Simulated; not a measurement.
# K2NaGaCl6, PBE: a self-consistent calculation at fixed positions

Program: an electronic-structure code (development build), plane waves with its own PAW datasets. The cell is a known structure type with other elements put in, at an estimated volume. It was generated, and needn't be a real material.

## Input

Lengths are in Å, energies in eV and positions fractional. Keys for the starting density, mixing and convergence are left out.

```yaml
crystal:
  lattice:
    - [0.0, 4.676651, 4.676651]
    - [4.676651, 0.0, 4.676651]
    - [4.676651, 4.676651, 0.0]
  atoms:
    - { symbol: K, position: [0.25, 0.25, 0.25] }
    - { symbol: K, position: [0.75, 0.75, 0.75] }
    - { symbol: Na, position: [0.5, 0.5, 0.5] }
    - { symbol: Ga, position: [0.0, 0.0, 0.0] }
    - { symbol: Cl, position: [0.7775, 0.2225, 0.2225] }
    - { symbol: Cl, position: [0.2225, 0.7775, 0.2225] }
    - { symbol: Cl, position: [0.2225, 0.7775, 0.7775] }
    - { symbol: Cl, position: [0.7775, 0.2225, 0.7775] }
    - { symbol: Cl, position: [0.2225, 0.2225, 0.7775] }
    - { symbol: Cl, position: [0.7775, 0.7775, 0.2225] }
kpoints:
  mp_grid: { grid: [4, 4, 4], shift: [0.0, 0.0, 0.0] }
magnetization:
  spin_polarized: false
scf:
  occupations: { method: fermi_dirac, width: 0.0832 }
  lower_state_search: "off"
hamiltonian:
  pseudopotentials: { kind: paw }
  xc: pbe
basis:
  ecutwfc: 420
```

## Result

- Free energy: -14833.2585 eV per cell, -1483.3258 eV per atom (its zero depends on the PAW datasets)
- Energy extrapolated to zero smearing: -14833.2585 eV per cell
- Valence electrons: 82
- k-points at the start of the run: 8
- Spin: not polarised

Electrons near each atom are the smooth valence density's integral over a sphere (radii in Å: K 1.40, Na 1.40, Ga 1.40, Cl 1.28). The spheres may overlap, only waves up to 11 Å⁻¹ are summed, and the values aren't ionic charges.

| Atom | Electrons |
|---|---|
| K 1 | 7.82 |
| K 2 | 7.82 |
| Na 3 | 8.46 |
| Ga 4 | 13.96 |
| Cl 5 | 6.46 |
| Cl 6 | 6.46 |
| Cl 7 | 6.46 |
| Cl 8 | 6.46 |
| Cl 9 | 6.46 |
| Cl 10 | 6.46 |

Long-wave Fourier components of the smooth valence density, as its integral over the cell times exp(-iG·r), in electrons:

| h k l | d, Å | Re | Im |
|---|---|---|---|
| 0 0 1 | 5.400 | 9.21 | 0.00 |
| 0 1 0 | 5.400 | 9.21 | 0.00 |
| 1 0 0 | 5.400 | 9.21 | 0.00 |
| 1 1 1 | 5.400 | 9.21 | 0.00 |
| 0 1 1 | 4.677 | 16.2 | 0.00 |
| 1 0 1 | 4.677 | 16.2 | 0.00 |
| 1 1 0 | 4.677 | 16.2 | 0.00 |
| 0 1 -1 | 3.307 | 20.1 | 0.00 |
| 1 0 -1 | 3.307 | 20.1 | 0.00 |
| 1 1 2 | 3.307 | 20.1 | 0.00 |
| 1 2 1 | 3.307 | 20.1 | 0.00 |
| 1 -1 0 | 3.307 | 20.1 | 0.00 |
| 2 1 1 | 3.307 | 20.1 | 0.00 |
| 1 1 -1 | 2.820 | 1.27 | 0.00 |

This state isn't known to be the ground state.
